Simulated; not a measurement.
# Yb2Cu2Si2, PBE with spin-orbit coupling: a self-consistent calculation at fixed positions

Program: an electronic-structure code (development build), plane waves with its own PAW datasets. The cell matches entry 1542221 of the Crystallography Open Database, at 0.988 times its volume per atom.

## Input

Lengths are in Å, energies in eV and positions fractional. Keys for the starting density, mixing and convergence are left out.

```yaml
crystal:
  lattice:
    - [4.1130119, 0.0, 0.0]
    - [-2.05650595, 3.5619679, 0.0]
    - [0.0, 0.0, 7.12058961]
  atoms:
    - { symbol: Yb, position: [0.0, 0.0, 0.0], spin: 1, spin_axis: [0.0, 0.0, 1.0] }
    - { symbol: Yb, position: [0.0, 0.0, 0.5], spin: 1, spin_axis: [0.0, 0.0, 1.0] }
    - { symbol: Cu, position: [0.3333, 0.6667, 0.25], spin: 1, spin_axis: [0.0, 0.0, 1.0] }
    - { symbol: Cu, position: [0.6666, 0.3333, 0.75], spin: 1, spin_axis: [0.0, 0.0, 1.0] }
    - { symbol: Si, position: [0.3333, 0.6667, 0.75] }
    - { symbol: Si, position: [0.6666, 0.3333, 0.25] }
kpoints:
  mp_grid: { grid: [5, 5, 3], shift: [0.0, 0.0, 0.5] }
magnetization:
  noncollinear: true
  spin_orbit: true
scf:
  occupations: { method: fermi_dirac }
hamiltonian:
  pseudopotentials: { kind: paw_fr }
  xc: pbe
basis:
  ecutwfc: 420
```

## Result

- Free energy: -42147.8147 eV per cell, -7024.6358 eV per atom (its zero depends on the PAW datasets)
- Energy extrapolated to zero smearing: -42147.6336 eV per cell
- Valence electrons: 94
- k-points at the start of the run: 30
- Spin: spinor wavefunctions, with every site's spin moment under 0.01 μB

Electrons near each atom are the smooth valence density's integral over a sphere (radii in Å: Yb 1.40, Cu 1.40, Si 1.40). The spheres may overlap, only waves up to 11 Å⁻¹ are summed, and the values aren't ionic charges.

| Atom | Electrons |
|---|---|
| Yb 1 | 22.07 |
| Yb 2 | 22.07 |
| Cu 3 | 18.83 |
| Cu 4 | 18.83 |
| Si 5 | 3.52 |
| Si 6 | 3.52 |

Long-wave Fourier components of the smooth valence density, as its integral over the cell times exp(-iG·r), in electrons:

| h k l | d, Å | Re | Im |
|---|---|---|---|
| 1 0 0 | 3.562 | 18.6 | -0.01 |
| 1 -1 0 | 3.562 | 18.6 | -0.01 |
| 0 1 0 | 3.562 | 18.6 | 0.00 |
| 0 0 2 | 3.560 | 1.42 | 0.00 |
| 1 0 1 | 3.186 | -23.6 | -0.01 |
| 1 0 -1 | 3.186 | 23.6 | 0.01 |
| 1 -1 1 | 3.186 | 23.6 | 0.01 |
| 1 -1 -1 | 3.186 | -23.6 | -0.01 |
| 0 1 1 | 3.186 | 23.6 | 0.00 |
| 0 1 -1 | 3.186 | -23.6 | 0.00 |
| 1 0 2 | 2.518 | 42.9 | 0.00 |
| 1 0 -2 | 2.518 | 42.9 | 0.00 |
| 1 -1 2 | 2.518 | 42.9 | 0.00 |
| 1 -1 -2 | 2.518 | 42.9 | 0.00 |

This state isn't known to be the ground state.
